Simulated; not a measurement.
# B6Sn2C, a composed functional: a self-consistent calculation at fixed positions

Program: an electronic-structure code (development build), plane waves with its own PAW datasets. The cell is a crystal's, with a point defect. It was generated, and needn't be a real material.

## Input

Lengths are in Å, energies in eV and positions fractional. Keys for the starting density, mixing and convergence are left out.

```yaml
crystal:
  lattice:
    - [-1.620417, 3.635697, 4.284107]
    - [3.166059, -0.050486, 0.011551]
    - [1.515049, 3.410189, -4.146186]
  atoms:
    - { symbol: B, position: [0.539304, 0.286381, 0.933111] }
    - { symbol: B, position: [0.056471, 0.28422, 0.458348] }
    - { symbol: B, position: [0.456614, 0.710425, 0.067229] }
    - { symbol: B, position: [0.937663, 0.697, 0.543798] }
    - { symbol: Sn, position: [0.354191, 0.846735, 0.660527] }
    - { symbol: B, position: [0.651636, 0.162212, 0.336286] }
    - { symbol: C, position: [0.991444, 0.002157, 0.99975] }
    - { symbol: B, position: [0.642672, 0.498515, 0.648129] }
    - { symbol: Sn, position: [0.359317, 0.499332, 0.350715] }
kpoints:
  mp_grid: { grid: [3, 6, 4], shift: [0.5, 0.0, 0.5] }
magnetization:
  spin_polarized: false
scf:
  occupations: { method: gaussian, width: 0.0983 }
  lower_state_search: "off"
hamiltonian:
  pseudopotentials: { kind: paw }
  xc: { exchange: slater, correlation: pbe }
basis:
  ecutwfc: 420
```

## Result

- Free energy: -12734.0795 eV per cell, -1414.8977 eV per atom (its zero depends on the PAW datasets)
- Energy extrapolated to zero smearing: -12734.0715 eV per cell
- Valence electrons: 50
- k-points at the start of the run: 36
- Spin: not polarised

Electrons near each atom are the smooth valence density's integral over a sphere (radii in Å: B 1.15, Sn 1.40, C 1.06). The spheres may overlap, only waves up to 11 Å⁻¹ are summed, and the values aren't ionic charges.

| Atom | Electrons |
|---|---|
| B 1 | 3.14 |
| B 2 | 3.27 |
| B 3 | 3.66 |
| B 4 | 2.89 |
| Sn 5 | 13.42 |
| B 6 | 2.56 |
| C 7 | 2.88 |
| B 8 | 3.27 |
| Sn 9 | 14.16 |

Long-wave Fourier components of the smooth valence density, as its integral over the cell times exp(-iG·r), in electrons:

| h k l | d, Å | Re | Im |
|---|---|---|---|
| 1 0 0 | 5.516 | -14.0 | -14.2 |
| 0 0 1 | 5.300 | -12.3 | 0.40 |
| 1 0 -1 | 4.218 | 4.63 | 7.43 |
| 1 0 1 | 3.519 | 3.76 | 6.64 |
| 0 1 0 | 2.971 | -3.45 | 5.43 |
| 1 -1 -1 | 2.955 | -4.16 | 6.16 |
| 1 -1 0 | 2.921 | -0.95 | 5.61 |
| 0 1 1 | 2.853 | -1.03 | 5.72 |
| 2 0 0 | 2.758 | 1.75 | 12.8 |
| 0 0 2 | 2.650 | -0.83 | 0.11 |
| 2 0 -1 | 2.649 | 4.09 | -6.10 |
| 1 0 -2 | 2.576 | 5.33 | 3.59 |
| 2 -1 -1 | 2.412 | 8.73 | -1.20 |
| 0 1 -1 | 2.391 | 8.40 | -9.68 |

This state isn't known to be the ground state.
